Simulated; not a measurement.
# Cs4Ag2Sb2, RPBE: a self-consistent calculation at fixed positions

Program: an electronic-structure code (development build), plane waves with its own PAW datasets. The cell is a known structure type with other elements put in, then strained and with its atoms displaced. It was generated, and needn't be a real material.

## Input

Lengths are in Å, energies in eV and positions fractional. Keys for the starting density, mixing and convergence are left out.

```yaml
crystal:
  lattice:
    - [5.596016, 4.411714, -0.097131]
    - [5.535662, -4.335709, -0.115988]
    - [0.128198, -0.014285, -6.883103]
  atoms:
    - { symbol: Cs, position: [0.636531, 0.978739, 0.772093] }
    - { symbol: Cs, position: [0.352215, 0.024146, 0.249182] }
    - { symbol: Cs, position: [0.976221, 0.683264, 0.243246] }
    - { symbol: Cs, position: [0.010801, 0.314123, 0.773347] }
    - { symbol: Ag, position: [0.480096, 0.475944, 0.000932] }
    - { symbol: Ag, position: [0.514707, 0.483061, 0.49127] }
    - { symbol: Sb, position: [0.265516, 0.750021, 0.731963] }
    - { symbol: Sb, position: [0.742819, 0.250956, 0.241357] }
kpoints:
  mp_grid: { grid: [3, 3, 3], shift: [0.0, 0.0, 0.0] }
magnetization:
  spin_polarized: false
scf:
  occupations: { method: gaussian, width: 0.072 }
  lower_state_search: "off"
hamiltonian:
  pseudopotentials: { kind: paw }
  xc: rpbe
basis:
  ecutwfc: 420
```

## Result

- Free energy: -50907.6385 eV per cell, -6363.4548 eV per atom (its zero depends on the PAW datasets)
- Energy extrapolated to zero smearing: -50907.6385 eV per cell
- Valence electrons: 104
- k-points at the start of the run: 14
- Spin: not polarised

Electrons near each atom are the smooth valence density's integral over a sphere (radii in Å: Cs 1.40, Ag 1.40, Sb 1.40). The spheres may overlap, only waves up to 11 Å⁻¹ are summed, and the values aren't ionic charges.

| Atom | Electrons |
|---|---|
| Cs 1 | 6.72 |
| Cs 2 | 6.72 |
| Cs 3 | 6.70 |
| Cs 4 | 6.70 |
| Ag 5 | 18.01 |
| Ag 6 | 18.03 |
| Sb 7 | 13.13 |
| Sb 8 | 13.19 |

Long-wave Fourier components of the smooth valence density, as its integral over the cell times exp(-iG·r), in electrons:

| h k l | d, Å | Re | Im |
|---|---|---|---|
| 1 0 0 | 6.923 | -31.5 | -0.26 |
| 0 0 1 | 6.879 | 1.56 | -1.25 |
| 0 1 0 | 6.830 | -26.4 | -4.64 |
| 1 1 0 | 5.562 | 43.2 | 3.55 |
| 1 0 1 | 4.929 | 17.5 | -0.87 |
| 0 1 1 | 4.913 | -15.3 | -2.12 |
| 1 0 -1 | 4.832 | -16.0 | -0.99 |
| 0 1 -1 | 4.783 | 16.1 | -4.30 |
| 1 1 1 | 4.408 | 1.24 | 3.41 |
| 1 -1 0 | 4.373 | -0.83 | -3.27 |
| 1 1 -1 | 4.248 | -5.58 | 4.80 |
| 1 -1 -1 | 3.699 | 17.3 | 4.53 |
| 1 -1 1 | 3.683 | -16.6 | 1.88 |
| 2 0 0 | 3.461 | 13.3 | 2.41 |

This state isn't known to be the ground state.
